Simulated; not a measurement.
# Ta4O10, r2SCAN: a self-consistent calculation at fixed positions

Program: an electronic-structure code (development build), plane waves with its own PAW datasets. The cell is strained, with displaced atoms. It was generated, and needn't be a real material.

## Input

Lengths are in Å, energies in eV and positions fractional. Keys for the starting density, mixing and convergence are left out.

```yaml
crystal:
  lattice:
    - [6.35891807, 2.48649051, 0.00026065]
    - [6.37593884, -2.53132553, -0.03503816]
    - [1.37114875, -0.04373651, -5.48105142]
  atoms:
    - { symbol: Ta, position: [0.38454382, 0.89855764, 0.73911987] }
    - { symbol: Ta, position: [0.1082988, 0.61260457, 0.765739] }
    - { symbol: Ta, position: [0.62107144, 0.10224156, 0.26843369] }
    - { symbol: Ta, position: [0.89252289, 0.38878841, 0.23608631] }
    - { symbol: O, position: [0.10506607, 0.89645928, 0.74384395] }
    - { symbol: O, position: [0.90010242, 0.10166897, 0.2474245] }
    - { symbol: O, position: [0.44041923, 0.34132942, 0.00995275] }
    - { symbol: O, position: [0.66199246, 0.55993194, 0.48860165] }
    - { symbol: O, position: [0.56002342, 0.66583406, 0.98978217] }
    - { symbol: O, position: [0.33892093, 0.44333522, 0.50814314] }
    - { symbol: O, position: [0.73333774, 0.86948556, 0.63641024] }
    - { symbol: O, position: [0.12738711, 0.27760647, 0.85331926] }
    - { symbol: O, position: [0.26941634, 0.13285019, 0.34848782] }
    - { symbol: O, position: [0.87194116, 0.73004581, 0.13852482] }
kpoints:
  mp_grid: { grid: [4, 4, 4], shift: [0.5, 0.0, 0.0] }
magnetization:
  spin_polarized: false
scf:
  occupations: { method: methfessel_paxton, width: 0.1222 }
  lower_state_search: "off"
hamiltonian:
  pseudopotentials: { kind: paw }
  xc: r2scan
basis:
  ecutwfc: 500
```

## Result

- Free energy: -45479.0244 eV per cell, -3248.5017 eV per atom (its zero depends on the PAW datasets)
- Energy extrapolated to zero smearing: -45479.0244 eV per cell
- Valence electrons: 112
- k-points at the start of the run: 32
- Spin: not polarised

Electrons near each atom are the smooth valence density's integral over a sphere (radii in Å: Ta 1.40, O 0.95). The spheres may overlap, only waves up to 11 Å⁻¹ are summed, and the values aren't ionic charges.

| Atom | Electrons |
|---|---|
| Ta 1 | 12.07 |
| Ta 2 | 12.03 |
| Ta 3 | 11.99 |
| Ta 4 | 12.10 |
| O 5 | 5.84 |
| O 6 | 5.86 |
| O 7 | 5.87 |
| O 8 | 5.88 |
| O 9 | 5.93 |
| O 10 | 5.87 |
| O 11 | 5.82 |
| O 12 | 5.80 |
| O 13 | 5.80 |
| O 14 | 5.79 |

Long-wave Fourier components of the smooth valence density, as its integral over the cell times exp(-iG·r), in electrons:

| h k l | d, Å | Re | Im |
|---|---|---|---|
| 1 1 0 | 6.173 | -10.8 | 0.28 |
| 0 0 1 | 5.477 | -0.03 | -0.24 |
| 1 1 1 | 4.710 | -0.50 | -0.57 |
| 0 1 0 | 4.653 | -0.70 | 0.27 |
| 1 0 0 | 4.643 | -0.03 | 0.09 |
| 0 1 1 | 3.747 | -27.1 | -0.09 |
| 1 0 1 | 3.689 | 27.2 | -0.46 |
| 1 1 -1 | 3.674 | -0.27 | -0.21 |
| 1 0 -1 | 3.411 | -20.0 | -0.28 |
| 0 1 -1 | 3.375 | 19.0 | 0.28 |
| 1 2 0 | 3.187 | 1.95 | -0.05 |
| 2 1 0 | 3.177 | 1.59 | 0.14 |
| 2 2 0 | 3.086 | -26.6 | 0.91 |
| 1 2 1 | 3.029 | 19.4 | -0.75 |

This state isn't known to be the ground state.
